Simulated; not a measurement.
# Sc4Si4Re2, r2SCAN: a self-consistent calculation at fixed positions

Program: an electronic-structure code (development build), plane waves with its own PAW datasets. The cell is a known structure type with other elements put in, at an estimated volume. It was generated, and needn't be a real material.

## Input

Lengths are in Å, energies in eV and positions fractional. Keys for the starting density, mixing and convergence are left out.

```yaml
crystal:
  lattice:
    - [7.063614, 0.0, 0.0]
    - [0.0, 7.063614, 0.0]
    - [0.0, 0.0, 3.865117]
  atoms:
    - { symbol: Sc, position: [0.17314, 0.67314, 0.5] }
    - { symbol: Sc, position: [0.32686, 0.17314, 0.5] }
    - { symbol: Sc, position: [0.82686, 0.32686, 0.5] }
    - { symbol: Sc, position: [0.67314, 0.82686, 0.5] }
    - { symbol: Si, position: [0.37478, 0.87478, 0.0] }
    - { symbol: Si, position: [0.12522, 0.37478, 0.0] }
    - { symbol: Si, position: [0.62522, 0.12522, 0.0] }
    - { symbol: Si, position: [0.87478, 0.62522, 0.0] }
    - { symbol: Re, position: [0.0, 0.0, 0.0] }
    - { symbol: Re, position: [0.5, 0.5, 0.0] }
kpoints:
  mp_grid: { grid: [3, 3, 5], shift: [0.0, 0.0, 0.5] }
magnetization:
  spin_polarized: false
scf:
  occupations: { method: methfessel_paxton, width: 0.0252 }
  lower_state_search: "off"
hamiltonian:
  pseudopotentials: { kind: paw }
  xc: r2scan
basis:
  ecutwfc: 500
```

## Result

- Free energy: -32885.5588 eV per cell, -3288.5559 eV per atom (its zero depends on the PAW datasets)
- Energy extrapolated to zero smearing: -32885.5588 eV per cell
- Valence electrons: 90
- k-points at the start of the run: 9
- Spin: not polarised

Electrons near each atom are the smooth valence density's integral over a sphere (radii in Å: Sc 1.40, Si 1.40, Re 1.40). The spheres may overlap, only waves up to 11 Å⁻¹ are summed, and the values aren't ionic charges.

| Atom | Electrons |
|---|---|
| Sc 1 | 9.46 |
| Sc 2 | 9.46 |
| Sc 3 | 9.46 |
| Sc 4 | 9.46 |
| Si 5 | 3.42 |
| Si 6 | 3.42 |
| Si 7 | 3.42 |
| Si 8 | 3.42 |
| Re 9 | 13.25 |
| Re 10 | 13.25 |

Long-wave Fourier components of the smooth valence density, as its integral over the cell times exp(-iG·r), in electrons:

| h k l | d, Å | Re | Im |
|---|---|---|---|
| 1 1 0 | 4.995 | 11.4 | 0.00 |
| 1 -1 0 | 4.995 | 11.4 | 0.00 |
| 0 0 1 | 3.865 | -2.51 | 0.00 |
| 0 2 0 | 3.532 | 3.08 | 0.00 |
| 2 0 0 | 3.532 | 3.08 | 0.00 |
| 1 2 0 | 3.159 | -15.5 | 0.00 |
| 1 -2 0 | 3.159 | 15.5 | 0.00 |
| 2 1 0 | 3.159 | 15.5 | 0.00 |
| 2 -1 0 | 3.159 | -15.5 | 0.00 |
| 1 1 1 | 3.057 | 19.9 | 0.00 |
| 1 1 -1 | 3.057 | 19.9 | 0.00 |
| 1 -1 1 | 3.057 | 19.9 | 0.00 |
| 1 -1 -1 | 3.057 | 19.9 | 0.00 |
| 0 2 1 | 2.607 | 26.2 | 0.00 |

This state isn't known to be the ground state.
